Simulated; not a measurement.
# In4Ir2S7, r2SCAN: a self-consistent calculation at fixed positions

Program: an electronic-structure code (development build), plane waves with its own PAW datasets. The cell is a crystal's, with a point defect. It was generated, and needn't be a real material.

## Input

Lengths are in Å, energies in eV and positions fractional. Keys for the starting density, mixing and convergence are left out.

```yaml
crystal:
  lattice:
    - [0.02979, 5.324653, 5.293508]
    - [5.408022, -0.025842, 5.34914]
    - [5.350035, 5.322299, 0.032144]
  atoms:
    - { symbol: In, position: [0.635813, 0.581814, 0.662958] }
    - { symbol: In, position: [0.135312, 0.625185, 0.62375] }
    - { symbol: In, position: [0.637411, 0.599361, 0.118242] }
    - { symbol: In, position: [0.615647, 0.129526, 0.642376] }
    - { symbol: Ir, position: [0.977495, 0.968012, 0.000509] }
    - { symbol: Ir, position: [0.295613, 0.239791, 0.202795] }
    - { symbol: S, position: [0.392569, 0.874733, 0.850874] }
    - { symbol: S, position: [0.438846, 0.345154, 0.865911] }
    - { symbol: S, position: [0.882426, 0.404141, 0.843812] }
    - { symbol: S, position: [0.860582, 0.381513, 0.400503] }
    - { symbol: S, position: [0.89636, 0.818969, 0.891973] }
    - { symbol: S, position: [0.412664, 0.834415, 0.390869] }
    - { symbol: S, position: [0.860259, 0.86859, 0.42063] }
kpoints:
  mp_grid: { grid: [3, 3, 3], shift: [0.0, 0.0, 0.5] }
magnetization:
  spin_polarized: false
scf:
  occupations: { method: fermi_dirac }
  lower_state_search: "off"
hamiltonian:
  pseudopotentials: { kind: paw }
  xc: r2scan
total_charge: -2
basis:
  ecutwfc: 500
```

## Result

- Free energy: -52668.1940 eV per cell, -4051.3995 eV per atom (its zero depends on the PAW datasets)
- Energy extrapolated to zero smearing: -52668.0555 eV per cell
- Valence electrons: 130
- k-points at the start of the run: 14
- Spin: not polarised

Electrons near each atom are the smooth valence density's integral over a sphere (radii in Å: In 1.40, Ir 1.40, S 1.32). The spheres may overlap, only waves up to 11 Å⁻¹ are summed, and the values aren't ionic charges.

| Atom | Electrons |
|---|---|
| In 1 | 11.82 |
| In 2 | 11.55 |
| In 3 | 11.46 |
| In 4 | 11.55 |
| Ir 5 | 15.99 |
| Ir 6 | 16.03 |
| S 7 | 5.39 |
| S 8 | 5.98 |
| S 9 | 5.56 |
| S 10 | 5.40 |
| S 11 | 5.78 |
| S 12 | 5.37 |
| S 13 | 5.40 |

Long-wave Fourier components of the smooth valence density, as its integral over the cell times exp(-iG·r), in electrons:

| h k l | d, Å | Re | Im |
|---|---|---|---|
| 0 1 0 | 6.214 | -2.38 | 5.57 |
| 1 1 1 | 6.174 | -5.58 | 7.85 |
| 1 0 0 | 6.128 | -3.65 | 10.0 |
| 0 0 1 | 6.125 | 7.40 | 10.5 |
| 0 1 1 | 5.364 | 0.20 | -7.15 |
| 1 0 1 | 5.336 | -3.56 | -2.44 |
| 1 1 0 | 5.305 | 1.03 | 3.41 |
| 1 2 1 | 3.803 | 26.3 | 6.62 |
| 1 -1 0 | 3.793 | 18.4 | -12.6 |
| 1 1 2 | 3.773 | 26.5 | 8.71 |
| 0 1 -1 | 3.770 | 19.0 | 2.01 |
| 2 1 1 | 3.754 | 25.1 | 2.19 |
| 1 0 -1 | 3.741 | 18.8 | -1.49 |
| 0 2 1 | 3.250 | 14.0 | 23.8 |

This state isn't known to be the ground state.
